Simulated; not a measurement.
# Ag2Ga2S4, PBE: a self-consistent calculation at fixed positions

Program: an electronic-structure code (development build), plane waves with its own PAW datasets. The cell is strained, with displaced atoms. It was generated, and needn't be a real material.

## Input

Lengths are in Å, energies in eV and positions fractional. Keys for the starting density, mixing and convergence are left out.

```yaml
crystal:
  lattice:
    - [-0.009276, 5.716313, 0.020049]
    - [5.734948, -0.009276, 0.032159]
    - [2.834067, 2.835582, -5.148634]
  atoms:
    - { symbol: Ag, position: [0.957356, 0.0008, 0.0281] }
    - { symbol: Ag, position: [0.752099, 0.273871, 0.510411] }
    - { symbol: Ga, position: [0.477816, 0.417828, 0.035176] }
    - { symbol: Ga, position: [0.233757, 0.798981, 0.50118] }
    - { symbol: S, position: [0.350719, 0.443067, 0.727799] }
    - { symbol: S, position: [0.574676, 0.129232, 0.253444] }
    - { symbol: S, position: [0.88619, 0.783936, 0.747459] }
    - { symbol: S, position: [0.213902, 0.623626, 0.213827] }
kpoints:
  mp_grid: { grid: [4, 4, 4], shift: [0.0, 0.0, 0.0] }
magnetization:
  spin_polarized: false
scf:
  occupations: { method: gaussian, width: 0.0126 }
  lower_state_search: "off"
hamiltonian:
  pseudopotentials: { kind: paw }
  xc: pbe
basis:
  ecutwfc: 420
```

## Result

- Free energy: -26356.4614 eV per cell, -3294.5577 eV per atom (its zero depends on the PAW datasets)
- Energy extrapolated to zero smearing: -26356.4614 eV per cell
- Valence electrons: 88
- k-points at the start of the run: 36
- Spin: not polarised

Electrons near each atom are the smooth valence density's integral over a sphere (radii in Å: Ag 1.40, Ga 1.40, S 1.32). The spheres may overlap, only waves up to 11 Å⁻¹ are summed, and the values aren't ionic charges.

| Atom | Electrons |
|---|---|
| Ag 1 | 18.00 |
| Ag 2 | 17.93 |
| Ga 3 | 12.72 |
| Ga 4 | 12.85 |
| S 5 | 5.40 |
| S 6 | 5.85 |
| S 7 | 5.66 |
| S 8 | 5.40 |

Long-wave Fourier components of the smooth valence density, as the integral over the cell of the density times exp(-iG·r), in electrons:

| h k l | d, Å | Re | Im |
|---|---|---|---|
| 0 0 1 | 5.174 | -0.29 | -4.00 |
| 0 1 0 | 5.040 | 4.04 | -8.24 |
| 1 0 0 | 5.019 | 3.81 | 4.90 |
| 0 1 1 | 4.992 | 2.19 | -2.98 |
| 1 0 1 | 4.989 | 1.82 | 0.41 |
| 1 -1 0 | 4.055 | -0.86 | -5.29 |
| 1 1 1 | 4.042 | -0.22 | 9.60 |
| 1 1 0 | 3.205 | 42.4 | 15.9 |
| 1 -1 1 | 3.196 | 42.3 | 10.8 |
| 1 -1 -1 | 3.187 | 40.7 | 1.06 |
| 1 1 2 | 3.166 | 45.7 | -16.1 |
| 0 1 -1 | 2.971 | 5.89 | 2.43 |
| 1 0 -1 | 2.963 | 3.87 | -4.09 |
| 1 0 2 | 2.944 | 6.25 | 6.46 |

This state isn't known to be the ground state.
